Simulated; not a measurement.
# P4Ti2, PBE0: a self-consistent calculation at fixed positions

Program: an electronic-structure code (development build), plane waves with its own PAW datasets. The cell is a known structure type with other elements put in, then strained and with its atoms displaced. It was generated, and needn't be a real material.

## Input

Lengths are in Å, energies in eV and positions fractional. Keys for the starting density, mixing and convergence are left out.

```yaml
crystal:
  lattice:
    - [-0.00529, 3.107523, 0.000686]
    - [4.21568, -1.560921, -0.002217]
    - [-0.630277, 1.553435, -6.314988]
  atoms:
    - { symbol: P, position: [0.623823, 0.829833, 0.5877] }
    - { symbol: P, position: [0.409303, 0.166344, 0.406586] }
    - { symbol: P, position: [0.065345, 0.163499, 0.975408] }
    - { symbol: P, position: [0.917104, 0.794781, 0.051057] }
    - { symbol: Ti, position: [0.814794, 0.373936, 0.688798] }
    - { symbol: Ti, position: [0.218582, 0.626596, 0.298599] }
kpoints:
  mp_grid: { grid: [4, 3, 2], shift: [0, 0, 0] }
magnetization:
  spin_polarized: false
scf:
  occupations: { method: fermi_dirac, width: 0.0158 }
hamiltonian:
  pseudopotentials: { kind: paw }
  xc: pbe0
basis:
  ecutwfc: 420
```

## Result

The hybrid ran on the mesh above. Its free energy and density were then corrected to a 6×4×3 mesh, by adding the change that a PBE run showed between the two meshes.

- Free energy: -8023.8755 eV per cell, -1337.3126 eV per atom (its zero depends on the PAW datasets)
- Valence electrons: 44
- k-points at the start of the run: 14
- Spin: not polarised

Electrons near each atom are the smooth valence density's integral over a sphere (radii in Å: P 1.39, Ti 1.40). The spheres may overlap, only waves up to 11 Å⁻¹ are summed, and the values aren't ionic charges.

| Atom | Electrons |
|---|---|
| P 1 | 5.00 |
| P 2 | 5.02 |
| P 3 | 5.35 |
| P 4 | 5.56 |
| Ti 5 | 11.32 |
| Ti 6 | 11.55 |

Long-wave Fourier components of the smooth valence density, as its integral over the cell times exp(-iG·r), in electrons:

| h k l | d, Å | Re | Im |
|---|---|---|---|
| 0 0 1 | 6.316 | -6.12 | -1.07 |
| 0 1 0 | 4.192 | -7.34 | 0.41 |
| 0 1 -1 | 3.663 | -6.12 | 0.50 |
| 0 1 1 | 3.345 | 13.4 | 0.61 |
| 0 0 2 | 3.158 | -6.45 | -1.49 |
| 1 -1 1 | 2.864 | 10.0 | -0.73 |
| 1 0 0 | 2.858 | 4.47 | -0.04 |
| 1 -1 0 | 2.821 | -9.37 | 1.07 |
| 1 0 1 | 2.815 | -9.73 | 0.70 |
| 0 1 -2 | 2.651 | 11.3 | -1.05 |
| 1 -1 2 | 2.437 | 7.39 | -0.52 |
| 1 0 -1 | 2.434 | 13.0 | -1.38 |
| 0 1 2 | 2.411 | 4.32 | 0.09 |
| 1 -1 -1 | 2.361 | 1.00 | 0.11 |

This state isn't known to be the ground state.
